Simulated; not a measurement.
# Tb4Se3N2, PBE: a self-consistent calculation at fixed positions

Program: an electronic-structure code (development build), plane waves with its own PAW datasets. The cell is strained, with displaced atoms. It was generated, and needn't be a real material.

## Input

Lengths are in Å, energies in eV and positions fractional. Keys for the starting density, mixing and convergence are left out.

```yaml
crystal:
  lattice:
    - [3.0e-06, 4.069271, -5.0e-06]
    - [6.881323, -2.03463, 1.0e-06]
    - [0.034061, 2.034646, -8.132172]
  atoms:
    - { symbol: Tb, position: [0.123011, 0.850903, 0.630366] }
    - { symbol: Tb, position: [0.89027, 0.095063, 0.321728] }
    - { symbol: Se, position: [0.934533, 0.013263, 0.991213] }
    - { symbol: "N", position: [0.302774, 0.958871, 0.370171] }
    - { symbol: "N", position: [0.767764, 0.062808, 0.621254] }
    - { symbol: Se, position: [0.406382, 0.542775, 0.805608] }
    - { symbol: Se, position: [0.670244, 0.448928, 0.217223] }
    - { symbol: Tb, position: [0.290241, 0.724514, 0.150227] }
    - { symbol: Tb, position: [0.691393, 0.255065, 0.841841] }
kpoints:
  mp_grid: { grid: [5, 3, 3], shift: [0.5, 0.5, 0.5] }
magnetization:
  spin_polarized: false
scf:
  occupations: { method: fermi_dirac }
  lower_state_search: "off"
hamiltonian:
  pseudopotentials: { kind: paw }
  xc: pbe
basis:
  ecutwfc: 420
```

## Result

- Free energy: -56943.0483 eV per cell, -6327.0054 eV per atom (its zero depends on the PAW datasets)
- Energy extrapolated to zero smearing: -56941.5004 eV per cell
- Valence electrons: 134
- k-points at the start of the run: 23
- Spin: not polarised

Electrons near each atom are the smooth valence density's integral over a sphere (radii in Å: Tb 1.40, Se 1.40, N 1.02). The spheres may overlap, only waves up to 11 Å⁻¹ are summed, and the values aren't ionic charges.

| Atom | Electrons |
|---|---|
| Tb 1 | 16.85 |
| Tb 2 | 16.94 |
| Se 3 | 15.16 |
| N 4 | 4.79 |
| N 5 | 4.66 |
| Se 6 | 15.07 |
| Se 7 | 15.04 |
| Tb 8 | 16.85 |
| Tb 9 | 16.92 |

Long-wave Fourier components of the smooth valence density, as its integral over the cell times exp(-iG·r), in electrons:

| h k l | d, Å | Re | Im |
|---|---|---|---|
| 0 0 1 | 8.132 | 16.8 | -2.40 |
| 0 1 0 | 6.881 | 16.1 | 1.25 |
| 0 1 1 | 5.264 | -10.5 | -7.00 |
| 0 1 -1 | 5.242 | -16.1 | -2.02 |
| 0 0 2 | 4.066 | -28.7 | 1.04 |
| 1 0 1 | 3.796 | -3.75 | 0.84 |
| 1 -1 0 | 3.796 | -4.92 | 3.36 |
| 1 -1 1 | 3.794 | 5.92 | 11.8 |
| 1 0 0 | 3.794 | 5.93 | 7.92 |
| 0 1 2 | 3.507 | 58.8 | 5.81 |
| 0 1 -2 | 3.494 | -9.23 | 3.95 |
| 0 2 0 | 3.441 | 13.7 | -4.64 |
| 0 2 1 | 3.174 | -7.64 | -14.0 |
| 1 0 2 | 3.169 | -2.46 | -11.3 |

This state isn't known to be the ground state.
